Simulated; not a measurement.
# Ba5Cd2Sb4O2, r2SCAN: a self-consistent calculation at fixed positions

Program: an electronic-structure code (development build), plane waves with its own PAW datasets. The cell is disordered. It was generated, and needn't be a real material.

## Input

Lengths are in Å, energies in eV and positions fractional. Keys for the starting density, mixing and convergence are left out.

```yaml
crystal:
  lattice:
    - [6.768899, -0.609112, -0.093757]
    - [0.017365, 7.977252, -0.515966]
    - [0.189085, 1.071582, 7.122491]
  atoms:
    - { symbol: Ba, position: [0.008214, 0.946547, 0.483881] }
    - { symbol: Ba, position: [0.377734, 0.797041, 0.820595] }
    - { symbol: Ba, position: [0.859462, 0.972314, 0.988602] }
    - { symbol: Ba, position: [0.650906, 0.56804, 0.491783] }
    - { symbol: Ba, position: [0.986766, 0.534798, 0.094826] }
    - { symbol: Cd, position: [0.415888, 0.866855, 0.271266] }
    - { symbol: Cd, position: [0.214427, 0.371152, 0.456834] }
    - { symbol: Sb, position: [0.924071, 0.322564, 0.734257] }
    - { symbol: Sb, position: [0.555734, 0.329559, 0.918608] }
    - { symbol: Sb, position: [0.716239, 0.214607, 0.29631] }
    - { symbol: Sb, position: [0.246559, 0.180109, 0.148808] }
    - { symbol: O, position: [0.619339, 0.679274, 0.112613] }
    - { symbol: O, position: [0.999017, 0.619952, 0.700553] }
kpoints:
  mp_grid: { grid: [3, 3, 3], shift: [0.5, 0.0, 0.5] }
magnetization:
  spin_polarized: false
scf:
  occupations: { method: fermi_dirac, width: 0.0466 }
  lower_state_search: "off"
hamiltonian:
  pseudopotentials: { kind: paw }
  xc: r2scan
basis:
  ecutwfc: 500
```

## Result

- Free energy: -73494.9521 eV per cell, -5653.4579 eV per atom (its zero depends on the PAW datasets)
- Energy extrapolated to zero smearing: -73494.9295 eV per cell
- Valence electrons: 162
- k-points at the start of the run: 14
- Spin: not polarised

Electrons near each atom are the smooth valence density's integral over a sphere (radii in Å: Ba 1.40, Cd 1.40, Sb 1.40, O 0.95). The spheres may overlap, only waves up to 11 Å⁻¹ are summed, and the values aren't ionic charges.

| Atom | Electrons |
|---|---|
| Ba 1 | 7.43 |
| Ba 2 | 7.35 |
| Ba 3 | 7.47 |
| Ba 4 | 7.44 |
| Ba 5 | 7.43 |
| Cd 6 | 18.76 |
| Cd 7 | 18.80 |
| Sb 8 | 13.19 |
| Sb 9 | 13.12 |
| Sb 10 | 13.16 |
| Sb 11 | 13.22 |
| O 12 | 5.52 |
| O 13 | 5.52 |

Long-wave Fourier components of the smooth valence density, as its integral over the cell times exp(-iG·r), in electrons:

| h k l | d, Å | Re | Im |
|---|---|---|---|
| 0 1 0 | 7.935 | -8.24 | -23.4 |
| 0 0 1 | 7.179 | -1.03 | -23.3 |
| 1 0 0 | 6.771 | -3.12 | -5.50 |
| 0 1 1 | 5.564 | 9.21 | -19.0 |
| 1 -1 0 | 5.386 | -10.2 | 8.03 |
| 0 1 -1 | 5.112 | 8.45 | 21.8 |
| 1 1 0 | 4.944 | -7.13 | -17.7 |
| 1 0 1 | 4.942 | -24.0 | 32.3 |
| 1 0 -1 | 4.910 | 0.78 | -9.86 |
| 1 -1 -1 | 4.421 | -6.58 | -14.4 |
| 1 -1 1 | 4.204 | 3.01 | -17.4 |
| 1 1 1 | 4.186 | -3.01 | 11.0 |
| 0 2 0 | 3.968 | -22.1 | 28.2 |
| 1 1 -1 | 3.966 | 13.3 | -12.1 |

This state isn't known to be the ground state.
